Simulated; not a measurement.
# MgInF5, HSE06: a self-consistent calculation at fixed positions

Program: an electronic-structure code (development build), plane waves with its own PAW datasets. The cell is a known structure type with other elements put in, at an estimated volume. It was generated, and needn't be a real material.

## Input

Lengths are in Å, energies in eV and positions fractional. Keys for the starting density, mixing and convergence are left out.

```yaml
crystal:
  lattice:
    - [0.0, 0.0, 3.653165]
    - [3.746994, -3.156693, 1.826582]
    - [3.746994, 3.156693, -1.826582]
  atoms:
    - { symbol: Mg, position: [0.0, 0.0, 0.0] }
    - { symbol: In, position: [0.0, 0.5, 0.5] }
    - { symbol: F, position: [0.0, 0.74, 0.74] }
    - { symbol: F, position: [0.0, 0.26, 0.26] }
    - { symbol: F, position: [0.5, 0.5, 0.5] }
    - { symbol: F, position: [0.71, 0.79, 0.21] }
    - { symbol: F, position: [0.29, 0.21, 0.79] }
kpoints:
  mp_grid: { grid: [4, 2, 2], shift: [0, 0, 0] }
magnetization:
  spin_polarized: false
scf:
  occupations: { method: fermi_dirac, width: 0.1404 }
hamiltonian:
  pseudopotentials: { kind: paw }
  xc: hse06
basis:
  ecutwfc: 420
```

## Result

The hybrid ran on the mesh above. Its free energy and density were then corrected to a 6×4×4 mesh, by adding the change that a PBE run showed between the two meshes.

- Free energy: -11568.5770 eV per cell, -1652.6539 eV per atom (its zero depends on the PAW datasets)
- Valence electrons: 58
- k-points at the start of the run: 9
- Spin: not polarised

Electrons near each atom are the smooth valence density's integral over a sphere (radii in Å: Mg 1.40, In 1.40, F 0.96). The spheres may overlap, only waves up to 11 Å⁻¹ are summed, and the values aren't ionic charges.

| Atom | Electrons |
|---|---|
| Mg 1 | 9.17 |
| In 2 | 14.04 |
| F 3 | 6.91 |
| F 4 | 6.91 |
| F 5 | 7.00 |
| F 6 | 6.88 |
| F 7 | 6.88 |

Long-wave Fourier components of the smooth valence density, as its integral over the cell times exp(-iG·r), in electrons:

| h k l | d, Å | Re | Im |
|---|---|---|---|
| 0 0 1 | 4.828 | -5.81 | 0.00 |
| 0 1 0 | 4.828 | -5.81 | 0.00 |
| 0 1 1 | 3.747 | 22.4 | 0.00 |
| 1 0 -1 | 3.284 | -7.39 | 0.00 |
| 1 1 0 | 3.284 | -7.39 | 0.00 |
| 1 1 -1 | 3.162 | 17.9 | 0.00 |
| 1 0 0 | 3.162 | 17.9 | 0.00 |
| 0 1 -1 | 3.157 | 22.2 | 0.00 |
| 1 0 -2 | 2.417 | -4.20 | 0.00 |
| 1 1 1 | 2.417 | -4.20 | 0.00 |
| 1 2 0 | 2.417 | -4.20 | 0.00 |
| 1 -1 -1 | 2.417 | -4.20 | 0.00 |
| 0 0 2 | 2.414 | -0.55 | 0.00 |
| 0 2 0 | 2.414 | -0.55 | 0.00 |

This state isn't known to be the ground state.
